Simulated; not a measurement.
# Ga8P7Si, r2SCAN: a self-consistent calculation at fixed positions

Program: an electronic-structure code (development build), plane waves with its own PAW datasets. The cell is a crystal's, with a point defect. It was generated, and needn't be a real material.

## Input

Lengths are in Å, energies in eV and positions fractional. Keys for the starting density, mixing and convergence are left out.

```yaml
crystal:
  lattice:
    - [0.0, 5.42912222, 5.42912222]
    - [5.42912222, 0.0, 5.42912222]
    - [5.42912222, 5.42912222, 0.0]
  atoms:
    - { symbol: Ga, position: [0.0, 0.0, 0.0] }
    - { symbol: Ga, position: [0.0, 0.0, 0.5] }
    - { symbol: Ga, position: [0.0, 0.5, 0.0] }
    - { symbol: Ga, position: [0.01989594, 0.49336802, 0.49336802] }
    - { symbol: Ga, position: [0.5, 0.0, 0.0] }
    - { symbol: Ga, position: [0.49336802, 0.01989594, 0.49336802] }
    - { symbol: Ga, position: [0.49336802, 0.49336802, 0.01989594] }
    - { symbol: Ga, position: [0.49336802, 0.49336802, 0.49336802] }
    - { symbol: P, position: [0.125, 0.125, 0.125] }
    - { symbol: P, position: [0.125, 0.125, 0.625] }
    - { symbol: P, position: [0.125, 0.625, 0.125] }
    - { symbol: P, position: [0.125, 0.625, 0.625] }
    - { symbol: P, position: [0.625, 0.125, 0.125] }
    - { symbol: P, position: [0.625, 0.125, 0.625] }
    - { symbol: P, position: [0.625, 0.625, 0.125] }
    - { symbol: Si, position: [0.625, 0.625, 0.625], spin: 1.0 }
kpoints:
  mp_grid: { grid: [3, 3, 3], shift: [0.0, 0.0, 0.0] }
magnetization:
  spin_polarized: true
scf:
  occupations: { method: fermi_dirac, width: 0.0402 }
hamiltonian:
  pseudopotentials: { kind: paw }
  xc: r2scan
basis:
  ecutwfc: 500
```

## Result

- Free energy: -36281.2619 eV per cell, -2267.5789 eV per atom (its zero depends on the PAW datasets)
- Energy extrapolated to zero smearing: -36281.2480 eV per cell
- Valence electrons: 143
- k-points at the start of the run: 4
- Spin: collinear
- Total spin moment of the cell: about 0.2 μB

Electrons near each atom are the smooth valence density's integral over a sphere (radii in Å: Ga 1.40, P 1.39, Si 1.40). The spheres may overlap, only waves up to 11 Å⁻¹ are summed, and the values aren't ionic charges. The spin moments are the program's own, from other spheres that don't overlap.

| Atom | Electrons | Spin moment, μB |
|---|---|---|
| Ga 1 | 12.31 | 0.00 |
| Ga 2 | 12.31 | 0.00 |
| Ga 3 | 12.31 | 0.00 |
| Ga 4 | 12.39 | 0.01 |
| Ga 5 | 12.31 | 0.00 |
| Ga 6 | 12.39 | 0.01 |
| Ga 7 | 12.39 | 0.01 |
| Ga 8 | 12.39 | 0.01 |
| P 9 | 4.70 | 0.00 |
| P 10 | 4.74 | 0.01 |
| P 11 | 4.74 | 0.01 |
| P 12 | 4.74 | 0.01 |
| P 13 | 4.74 | 0.01 |
| P 14 | 4.74 | 0.01 |
| P 15 | 4.74 | 0.01 |
| Si 16 | 3.30 | 0.05 |

Long-wave Fourier components of the smooth valence density, as its integral over the cell times exp(-iG·r), in electrons:

| h k l | d, Å | Re | Im |
|---|---|---|---|
| 0 0 1 | 6.269 | 0.53 | -3.55 |
| 0 1 0 | 6.269 | 0.53 | -3.55 |
| 1 0 0 | 6.269 | 0.53 | -3.55 |
| 1 1 1 | 6.269 | -0.53 | -3.55 |
| 0 1 1 | 5.429 | 0.00 | 4.61 |
| 1 0 1 | 5.429 | 0.00 | 4.61 |
| 1 1 0 | 5.429 | 0.00 | 4.61 |
| 0 1 -1 | 3.839 | -0.59 | 0.00 |
| 1 0 -1 | 3.839 | -0.59 | 0.00 |
| 1 1 2 | 3.839 | 0.59 | 0.00 |
| 1 2 1 | 3.839 | 0.59 | 0.00 |
| 1 -1 0 | 3.839 | -0.59 | 0.00 |
| 2 1 1 | 3.839 | 0.59 | 0.00 |
| 1 2 2 | 3.274 | -0.26 | 1.36 |

This state isn't known to be the ground state.
